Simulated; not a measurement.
# K2Nd2S4, PBE: a self-consistent calculation at fixed positions

Program: an electronic-structure code (development build), plane waves with its own PAW datasets. The cell is strained, with displaced atoms. It was generated, and needn't be a real material.

## Input

Lengths are in Å, energies in eV and positions fractional. Keys for the starting density, mixing and convergence are left out.

```yaml
crystal:
  lattice:
    - [6.115017, 3.466878, -0.002624]
    - [-2.08311, 3.544424, -0.039457]
    - [-2.028428, 1.133146, 7.158905]
  atoms:
    - { symbol: K, position: [0.000588, 0.019144, 0.994525] }
    - { symbol: K, position: [0.508368, 0.488895, 0.024069] }
    - { symbol: Nd, position: [0.253527, 0.25288, 0.4959] }
    - { symbol: Nd, position: [0.753046, 0.756884, 0.504019] }
    - { symbol: S, position: [0.112517, 0.670598, 0.704523] }
    - { symbol: S, position: [0.620166, 0.16729, 0.690883] }
    - { symbol: S, position: [0.380179, 0.864325, 0.291865] }
    - { symbol: S, position: [0.893361, 0.344453, 0.298948] }
kpoints:
  mp_grid: { grid: [3, 5, 3], shift: [0.0, 0.0, 0.0] }
magnetization:
  spin_polarized: false
scf:
  occupations: { method: fermi_dirac }
  lower_state_search: "off"
hamiltonian:
  pseudopotentials: { kind: paw }
  xc: pbe
basis:
  ecutwfc: 420
```

## Result

- Free energy: -21357.0340 eV per cell, -2669.6293 eV per atom (its zero depends on the PAW datasets)
- Energy extrapolated to zero smearing: -21356.4205 eV per cell
- Valence electrons: 70
- k-points at the start of the run: 23
- Spin: not polarised

Electrons near each atom are the smooth valence density's integral over a sphere (radii in Å: K 1.40, Nd 1.40, S 1.32). The spheres may overlap, only waves up to 11 Å⁻¹ are summed, and the values aren't ionic charges.

| Atom | Electrons |
|---|---|
| K 1 | 7.87 |
| K 2 | 7.87 |
| Nd 3 | 11.57 |
| Nd 4 | 11.58 |
| S 5 | 5.40 |
| S 6 | 5.43 |
| S 7 | 5.41 |
| S 8 | 5.41 |

Long-wave Fourier components of the smooth valence density, as its integral over the cell times exp(-iG·r), in electrons:

| h k l | d, Å | Re | Im |
|---|---|---|---|
| 0 0 1 | 7.177 | -14.6 | -1.07 |
| 1 0 0 | 6.936 | 0.46 | 0.23 |
| 1 0 -1 | 5.448 | 1.03 | -1.43 |
| 1 0 1 | 4.627 | -0.68 | 1.27 |
| 0 1 0 | 3.972 | 0.66 | -1.45 |
| 0 1 1 | 3.931 | -1.24 | 0.08 |
| 0 0 2 | 3.589 | 15.9 | -1.81 |
| 1 -1 -1 | 3.515 | -3.51 | 0.51 |
| 1 1 0 | 3.487 | -2.11 | 0.01 |
| 2 0 0 | 3.468 | -2.20 | -0.04 |
| 1 0 -2 | 3.421 | -1.35 | -1.91 |
| 1 -1 0 | 3.407 | 13.7 | -0.70 |
| 2 0 -1 | 3.342 | 13.4 | -0.08 |
| 1 1 1 | 3.333 | 13.2 | -1.21 |

This state isn't known to be the ground state.
